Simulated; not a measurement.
# KO3Nb, PBE: a self-consistent calculation at fixed positions

Program: an electronic-structure code (development build), plane waves with its own PAW datasets. The cell is a known structure type with other elements put in, at an estimated volume. It was generated, and needn't be a real material.

## Input

Lengths are in Å, energies in eV and positions fractional. Keys for the starting density, mixing and convergence are left out.

```yaml
crystal:
  lattice:
    - [4.00298305, 0.0, 0.0]
    - [0.0, 4.00298305, 0.0]
    - [0.0, 0.0, 4.00298305]
  atoms:
    - { symbol: K, position: [0.5, 0.5, 0.5] }
    - { symbol: O, position: [0.5, 0.0, 0.0] }
    - { symbol: O, position: [0.0, 0.5, 0.0] }
    - { symbol: O, position: [0.0, 0.0, 0.5] }
    - { symbol: Nb, position: [0.0, 0.0, 0.0] }
kpoints:
  mp_grid: { grid: [5, 5, 5], shift: [0.5, 0.5, 0.5] }
magnetization:
  spin_polarized: false
scf:
  occupations: { method: fermi_dirac, width: 0.0178 }
  lower_state_search: "off"
hamiltonian:
  pseudopotentials: { kind: paw }
  xc: pbe
basis:
  ecutwfc: 420
```

## Result

- Free energy: -7797.5220 eV per cell, -1559.5044 eV per atom (its zero depends on the PAW datasets)
- Energy extrapolated to zero smearing: -7797.5220 eV per cell
- Valence electrons: 40
- k-points at the start of the run: 10
- Spin: not polarised

Electrons near each atom are the smooth valence density's integral over a sphere (radii in Å: K 1.40, O 0.95, Nb 1.40). The spheres may overlap, only waves up to 11 Å⁻¹ are summed, and the values aren't ionic charges.

| Atom | Electrons |
|---|---|
| K 1 | 7.94 |
| O 2 | 5.75 |
| O 3 | 5.75 |
| O 4 | 5.75 |
| Nb 5 | 11.91 |

Long-wave Fourier components of the smooth valence density, as its integral over the cell times exp(-iG·r), in electrons:

| h k l | d, Å | Re | Im |
|---|---|---|---|
| 0 0 1 | 4.003 | 7.37 | 0.00 |
| 0 1 0 | 4.003 | 7.37 | 0.00 |
| 1 0 0 | 4.003 | 7.37 | 0.00 |
| 0 1 1 | 2.830 | 6.62 | 0.00 |
| 0 1 -1 | 2.830 | 6.62 | 0.00 |
| 1 0 1 | 2.830 | 6.62 | 0.00 |
| 1 0 -1 | 2.830 | 6.62 | 0.00 |
| 1 1 0 | 2.830 | 6.62 | 0.00 |
| 1 -1 0 | 2.830 | 6.62 | 0.00 |
| 1 1 1 | 2.311 | -9.87 | 0.00 |
| 1 1 -1 | 2.311 | -9.87 | 0.00 |
| 1 -1 1 | 2.311 | -9.87 | 0.00 |
| 1 -1 -1 | 2.311 | -9.87 | 0.00 |
| 0 0 2 | 2.002 | 15.8 | 0.00 |

This state isn't known to be the ground state.
